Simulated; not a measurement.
# B4Sb2C4, r2SCAN: a self-consistent calculation at fixed positions

Program: an electronic-structure code (development build), plane waves with its own PAW datasets. The cell is a known structure type with other elements put in, then strained and with its atoms displaced. It was generated, and needn't be a real material.

## Input

Lengths are in Å, energies in eV and positions fractional. Keys for the starting density, mixing and convergence are left out.

```yaml
crystal:
  lattice:
    - [5.301394, 0.030728, 0.005811]
    - [0.030728, 5.239632, 0.00453]
    - [0.004161, 0.003244, 3.737704]
  atoms:
    - { symbol: B, position: [0.355401, 0.851415, 0.540736] }
    - { symbol: B, position: [0.166178, 0.361851, 0.489429] }
    - { symbol: B, position: [0.640192, 0.151964, 0.480578] }
    - { symbol: B, position: [0.856874, 0.621354, 0.503916] }
    - { symbol: Sb, position: [0.023222, 0.033588, 0.02211] }
    - { symbol: Sb, position: [0.509613, 0.483504, 0.001603] }
    - { symbol: C, position: [0.147401, 0.663681, 0.495394] }
    - { symbol: C, position: [0.337801, 0.182094, 0.533723] }
    - { symbol: C, position: [0.820922, 0.329325, 0.503161] }
    - { symbol: C, position: [0.646139, 0.806339, 0.499952] }
kpoints:
  mp_grid: { grid: [4, 4, 5], shift: [0.5, 0.0, 0.5] }
magnetization:
  spin_polarized: false
scf:
  occupations: { method: fermi_dirac }
  lower_state_search: "off"
hamiltonian:
  pseudopotentials: { kind: paw }
  xc: r2scan
basis:
  ecutwfc: 500
```

## Result

- Free energy: -14621.3135 eV per cell, -1462.1314 eV per atom (its zero depends on the PAW datasets)
- Energy extrapolated to zero smearing: -14621.2709 eV per cell
- Valence electrons: 58
- k-points at the start of the run: 40
- Spin: not polarised

Electrons near each atom are the smooth valence density's integral over a sphere (radii in Å: B 1.15, Sb 1.40, C 1.06). The spheres may overlap, only waves up to 11 Å⁻¹ are summed, and the values aren't ionic charges.

| Atom | Electrons |
|---|---|
| B 1 | 3.69 |
| B 2 | 4.05 |
| B 3 | 3.90 |
| B 4 | 4.03 |
| Sb 5 | 12.95 |
| Sb 6 | 13.00 |
| C 7 | 4.37 |
| C 8 | 4.49 |
| C 9 | 4.44 |
| C 10 | 4.23 |

Long-wave Fourier components of the smooth valence density, as its integral over the cell times exp(-iG·r), in electrons:

| h k l | d, Å | Re | Im |
|---|---|---|---|
| 1 0 0 | 5.301 | -0.72 | -1.10 |
| 0 1 0 | 5.239 | -1.46 | -3.95 |
| 1 1 0 | 3.748 | 14.5 | -3.15 |
| 0 0 1 | 3.738 | 1.93 | -0.79 |
| 1 -1 0 | 3.705 | 14.9 | -1.56 |
| 1 0 1 | 3.058 | 0.65 | -2.35 |
| 1 0 -1 | 3.052 | -0.28 | 0.72 |
| 0 1 1 | 3.045 | 0.49 | -3.40 |
| 0 1 -1 | 3.040 | 0.95 | -1.92 |
| 2 0 0 | 2.651 | 10.5 | -3.68 |
| 1 1 1 | 2.650 | 19.0 | -3.81 |
| 1 1 -1 | 2.643 | 18.8 | -0.90 |
| 1 -1 1 | 2.632 | 19.6 | -1.41 |
| 1 -1 -1 | 2.631 | 18.6 | 0.72 |

This state isn't known to be the ground state.
